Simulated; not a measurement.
# WC, LDA: a self-consistent calculation at fixed positions

Program: an electronic-structure code (development build), plane waves with its own PAW datasets. The cell matches entry 2102292 of the Crystallography Open Database, at 1.041 times its volume per atom.

## Input

Lengths are in Å, energies in eV and positions fractional. Keys for the starting density, mixing and convergence are left out.

```yaml
crystal:
  lattice:
    - [2.93747096, 0.0, 0.0]
    - [-1.46873548, 2.54391958, 0.0]
    - [0.0, 0.0, 2.86976581]
  atoms:
    - { symbol: W, position: [0.0, 0.0, 0.0] }
    - { symbol: C, position: [0.66667, 0.33333, 0.5] }
kpoints:
  mp_grid: { grid: [7, 7, 6], shift: [0.0, 0.0, 0.0] }
magnetization:
  spin_polarized: false
scf:
  occupations: { method: fermi_dirac, width: 0.0203 }
  lower_state_search: "off"
hamiltonian:
  pseudopotentials: { kind: paw }
  xc: lda
basis:
  ecutwfc: 420
```

## Result

- Free energy: -10373.2464 eV per cell, -5186.6232 eV per atom (its zero depends on the PAW datasets)
- Energy extrapolated to zero smearing: -10373.2461 eV per cell
- Valence electrons: 18
- k-points at the start of the run: 32
- Spin: not polarised

Electrons near each atom are the smooth valence density's integral over a sphere (radii in Å: W 1.40, C 1.06). The spheres may overlap, only waves up to 11 Å⁻¹ are summed, and the values aren't ionic charges.

| Atom | Electrons |
|---|---|
| W 1 | 12.87 |
| C 2 | 4.00 |

Long-wave Fourier components of the smooth valence density, as its integral over the cell times exp(-iG·r), in electrons:

| h k l | d, Å | Re | Im |
|---|---|---|---|
| 0 0 1 | 2.870 | 4.70 | 0.00 |
| 1 0 0 | 2.544 | 4.93 | 1.63 |
| 1 -1 0 | 2.544 | 4.93 | -1.63 |
| 0 1 0 | 2.544 | 4.93 | -1.63 |
| 1 0 1 | 1.904 | 4.01 | -0.93 |
| 1 0 -1 | 1.904 | 4.01 | -0.93 |
| 1 -1 1 | 1.904 | 4.01 | 0.93 |
| 1 -1 -1 | 1.904 | 4.01 | 0.93 |
| 0 1 1 | 1.904 | 4.01 | 0.93 |
| 0 1 -1 | 1.904 | 4.01 | 0.93 |
| 1 1 0 | 1.469 | 2.13 | 0.00 |
| 1 -2 0 | 1.469 | 2.13 | 0.00 |
| 2 -1 0 | 1.469 | 2.13 | 0.00 |
| 0 0 2 | 1.435 | 1.95 | 0.00 |

This state isn't known to be the ground state.
